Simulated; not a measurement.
# Ge6Rh6Tb3, PBE: a self-consistent calculation at fixed positions

Program: an electronic-structure code (development build), plane waves with its own PAW datasets. The cell is a slab in vacuum. It was generated, and needn't be a real material.

## Input

Lengths are in Å, energies in eV and positions fractional. Keys for the starting density, mixing and convergence are left out.

```yaml
crystal:
  lattice:
    - [4.049179, 0.0, 0.0]
    - [-2.095729, 5.495328, 0.0]
    - [0.0, 0.0, 22.176454]
  atoms:
    - { symbol: Ge, position: [0.44404, 0.926689, 0.087958] }
    - { symbol: Ge, position: [0.604874, 0.193981, 0.257959] }
    - { symbol: Ge, position: [0.770993, 0.466242, 0.435158] }
    - { symbol: Ge, position: [0.636451, 0.296965, 0.040044] }
    - { symbol: Ge, position: [0.756711, 0.533477, 0.220216] }
    - { symbol: Ge, position: [0.878439, 0.796358, 0.380933] }
    - { symbol: Rh, position: [0.250588, 0.560189, 0.014537] }
    - { symbol: Rh, position: [0.436716, 0.761308, 0.188271] }
    - { symbol: Rh, position: [0.463706, 0.022239, 0.357317] }
    - { symbol: Rh, position: [0.869522, 0.718017, 0.108055] }
    - { symbol: Rh, position: [0.993103, 0.965979, 0.283444] }
    - { symbol: Rh, position: [0.075459, 0.190792, 0.436847] }
    - { symbol: Tb, position: [0.090407, 0.205091, 0.143368] }
    - { symbol: Tb, position: [0.239375, 0.476477, 0.314006] }
    - { symbol: Tb, position: [0.358881, 0.773148, 0.501774] }
kpoints:
  mp_grid: { grid: [5, 4, 1], shift: [0.5, 0.0, 0.0] }
magnetization:
  spin_polarized: false
scf:
  occupations: { method: fermi_dirac }
  lower_state_search: "off"
hamiltonian:
  pseudopotentials: { kind: paw }
  xc: pbe
basis:
  ecutwfc: 420
```

## Result

- Free energy: -94005.8158 eV per cell, -6267.0544 eV per atom (its zero depends on the PAW datasets)
- Energy extrapolated to zero smearing: -94004.4726 eV per cell
- Valence electrons: 243
- k-points at the start of the run: 11
- Spin: not polarised

Electrons near each atom are the smooth valence density's integral over a sphere (radii in Å: Ge 1.40, Rh 1.40, Tb 1.40). The spheres may overlap, only waves up to 11 Å⁻¹ are summed, and the values aren't ionic charges.

| Atom | Electrons |
|---|---|
| Ge 1 | 13.63 |
| Ge 2 | 13.81 |
| Ge 3 | 13.31 |
| Ge 4 | 13.03 |
| Ge 5 | 13.70 |
| Ge 6 | 13.69 |
| Rh 7 | 16.04 |
| Rh 8 | 16.44 |
| Rh 9 | 16.57 |
| Rh 10 | 16.47 |
| Rh 11 | 16.56 |
| Rh 12 | 16.25 |
| Tb 13 | 16.95 |
| Tb 14 | 16.96 |
| Tb 15 | 16.80 |

Long-wave Fourier components of the smooth valence density, as the integral over the cell of the density times exp(-iG·r), in electrons:

| h k l | d, Å | Re | Im |
|---|---|---|---|
| 0 0 1 | 22.177 | -3.50 | -149 |
| 0 0 2 | 11.088 | 4.38 | 0.20 |
| 0 0 3 | 7.392 | 1.48 | -41.9 |
| 0 0 4 | 5.544 | 5.52 | -8.78 |
| 0 1 0 | 5.495 | 0.83 | 13.6 |
| 0 1 1 | 5.334 | -10.8 | -9.83 |
| 0 1 -1 | 5.334 | -16.6 | 8.45 |
| 0 1 2 | 4.924 | -0.04 | 10.8 |
| 0 1 -2 | 4.924 | -27.7 | 2.59 |
| 0 0 5 | 4.435 | -8.76 | -19.6 |
| 0 1 3 | 4.410 | -3.76 | -22.2 |
| 0 1 -3 | 4.410 | -3.93 | -10.3 |
| 0 1 4 | 3.903 | -23.4 | -17.0 |
| 0 1 -4 | 3.903 | -31.1 | 7.23 |

This state isn't known to be the ground state. Spin polarisation was switched off, and a magnetic state may lie much lower.
